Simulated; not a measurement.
# SrTlHEu, r2SCAN +U: a self-consistent calculation at fixed positions

Program: an electronic-structure code (development build), plane waves with its own PAW datasets. The cell is a known structure type with other elements put in, then strained and with its atoms displaced. It was generated, and needn't be a real material.

## Input

Lengths are in Å, energies in eV and positions fractional. Keys for the starting density, mixing and convergence are left out.

```yaml
crystal:
  lattice:
    - [2.375149, 4.111752, 0.00377]
    - [-2.374059, 4.111123, -0.000158]
    - [0.004691, 0.002491, 5.676954]
  atoms:
    - { symbol: Sr, position: [0.956488, 0.004816, 0.999571] }
    - { symbol: Tl, position: [0.691233, 0.667039, 0.585489] }
    - { symbol: H, position: [0.650274, 0.666574, 0.880632] }
    - { symbol: Eu, position: [0.328012, 0.339027, 0.448388] }
kpoints:
  mp_grid: { grid: [5, 5, 3], shift: [0.5, 0.0, 0.5] }
magnetization:
  spin_polarized: false
scf:
  occupations: { method: fermi_dirac }
hamiltonian:
  pseudopotentials: { kind: paw }
  xc: r2scan
  hubbard:
    projectors: all-electron-ortho-atomic
    sites: [{ species: Eu, l: f, u_eff: 7.48 }]
basis:
  ecutwfc: 500
```

## Result

- Free energy: -23800.0719 eV per cell, -5950.0180 eV per atom (its zero depends on the PAW datasets)
- Energy extrapolated to zero smearing: -23800.0086 eV per cell
- Valence electrons: 41
- k-points at the start of the run: 38
- Spin: not polarised

Electrons near each atom are the smooth valence density's integral over a sphere (radii in Å: Sr 1.40, Tl 1.40, H 0.66, Eu 1.40). The spheres may overlap, only waves up to 11 Å⁻¹ are summed, and the values aren't ionic charges.

| Atom | Electrons |
|---|---|
| Sr 1 | 7.99 |
| Tl 2 | 11.75 |
| H 3 | 0.67 |
| Eu 4 | 14.73 |

Eigenvalues of the Hubbard occupation matrices (for one spin):

- Eu 4 4f: 0.00 0.00 0.00 0.01 1.00 1.00 1.00

Long-wave Fourier components of the smooth valence density, as its integral over the cell times exp(-iG·r), in electrons:

| h k l | d, Å | Re | Im |
|---|---|---|---|
| 0 0 1 | 5.677 | -14.3 | 1.79 |
| 1 0 0 | 4.113 | -3.39 | 0.33 |
| 0 1 0 | 4.112 | -5.10 | -1.68 |
| 1 1 0 | 4.111 | -6.02 | 4.00 |
| 1 0 1 | 3.334 | 4.59 | 4.14 |
| 0 1 -1 | 3.332 | 19.9 | 3.21 |
| 1 1 1 | 3.331 | 20.1 | -3.57 |
| 0 1 1 | 3.329 | 6.68 | 2.42 |
| 1 1 -1 | 3.329 | 7.42 | -1.54 |
| 1 0 -1 | 3.328 | 18.5 | 4.27 |
| 0 0 2 | 2.838 | 14.9 | 0.47 |
| 1 -1 0 | 2.375 | 16.1 | 0.82 |
| 2 1 0 | 2.374 | 15.6 | 0.48 |
| 1 2 0 | 2.374 | 16.2 | -0.31 |

This state isn't known to be the ground state.
